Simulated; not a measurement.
# Sc2O2I2Hf2Si2Te2, r2SCAN: a self-consistent calculation at fixed positions

Program: an electronic-structure code (development build), plane waves with its own PAW datasets. The cell is a stack of two films. It was generated, and needn't be a real material.

## Input

Lengths are in Å, energies in eV and positions fractional. Keys for the starting density, mixing and convergence are left out.

```yaml
crystal:
  lattice:
    - [3.789222, 0.001089, -0.000935]
    - [-0.002671, -9.276925, 0.005142]
    - [-0.002006, -0.004498, 8.126194]
  atoms:
    - { symbol: Sc, position: [0.304863, 0.212737, 0.125574] }
    - { symbol: Sc, position: [0.796864, 0.92552, 0.35117] }
    - { symbol: O, position: [0.275186, 0.065362, 0.369428] }
    - { symbol: O, position: [0.795814, 0.076673, 0.1273] }
    - { symbol: I, position: [0.353211, 0.733701, 0.121359] }
    - { symbol: I, position: [0.828396, 0.386239, 0.366635] }
    - { symbol: Hf, position: [0.768829, 0.31171, 0.856789] }
    - { symbol: Hf, position: [0.261357, 0.900475, 0.610644] }
    - { symbol: Si, position: [0.726478, 0.107574, 0.593404] }
    - { symbol: Si, position: [0.260581, 0.09568, 0.826304] }
    - { symbol: Te, position: [0.750964, 0.740164, 0.797554] }
    - { symbol: Te, position: [0.272733, 0.443959, 0.622489] }
kpoints:
  mp_grid: { grid: [5, 2, 3], shift: [0.0, 0.5, 0.5] }
magnetization:
  spin_polarized: false
scf:
  occupations: { method: fermi_dirac }
  lower_state_search: "off"
hamiltonian:
  pseudopotentials: { kind: paw }
  xc: r2scan
basis:
  ecutwfc: 500
```

## Result

- Free energy: -67209.4019 eV per cell, -5600.7835 eV per atom (its zero depends on the PAW datasets)
- Energy extrapolated to zero smearing: -67209.2848 eV per cell
- Valence electrons: 160
- k-points at the start of the run: 15
- Spin: not polarised

Electrons near each atom are the smooth valence density's integral over a sphere (radii in Å: Sc 1.40, O 0.95, I 1.40, Hf 1.40, Si 1.40, Te 1.40). The spheres may overlap, only waves up to 11 Å⁻¹ are summed, and the values aren't ionic charges.

| Atom | Electrons |
|---|---|
| Sc 1 | 9.46 |
| Sc 2 | 9.56 |
| O 3 | 5.58 |
| O 4 | 5.56 |
| I 5 | 15.09 |
| I 6 | 15.16 |
| Hf 7 | 23.88 |
| Hf 8 | 24.16 |
| Si 9 | 3.30 |
| Si 10 | 3.39 |
| Te 11 | 14.11 |
| Te 12 | 14.17 |

Long-wave Fourier components of the smooth valence density, as its integral over the cell times exp(-iG·r), in electrons:

| h k l | d, Å | Re | Im |
|---|---|---|---|
| 0 1 0 | 9.277 | 9.70 | -7.69 |
| 0 0 1 | 8.126 | -8.89 | 17.8 |
| 0 1 1 | 6.116 | -11.4 | -14.9 |
| 0 1 -1 | 6.109 | -5.81 | -0.14 |
| 0 2 0 | 4.638 | -16.9 | 42.4 |
| 0 0 2 | 4.063 | -14.5 | -6.23 |
| 0 2 1 | 4.030 | -62.4 | -35.3 |
| 0 2 -1 | 4.027 | -20.9 | -19.9 |
| 1 0 0 | 3.789 | -2.30 | 0.87 |
| 0 1 2 | 3.723 | 30.9 | -18.3 |
| 0 1 -2 | 3.720 | -24.8 | 13.8 |
| 1 -1 0 | 3.509 | -23.1 | -6.08 |
| 1 1 0 | 3.507 | 18.4 | -25.3 |
| 1 0 -1 | 3.435 | -3.17 | 19.2 |

This state isn't known to be the ground state.
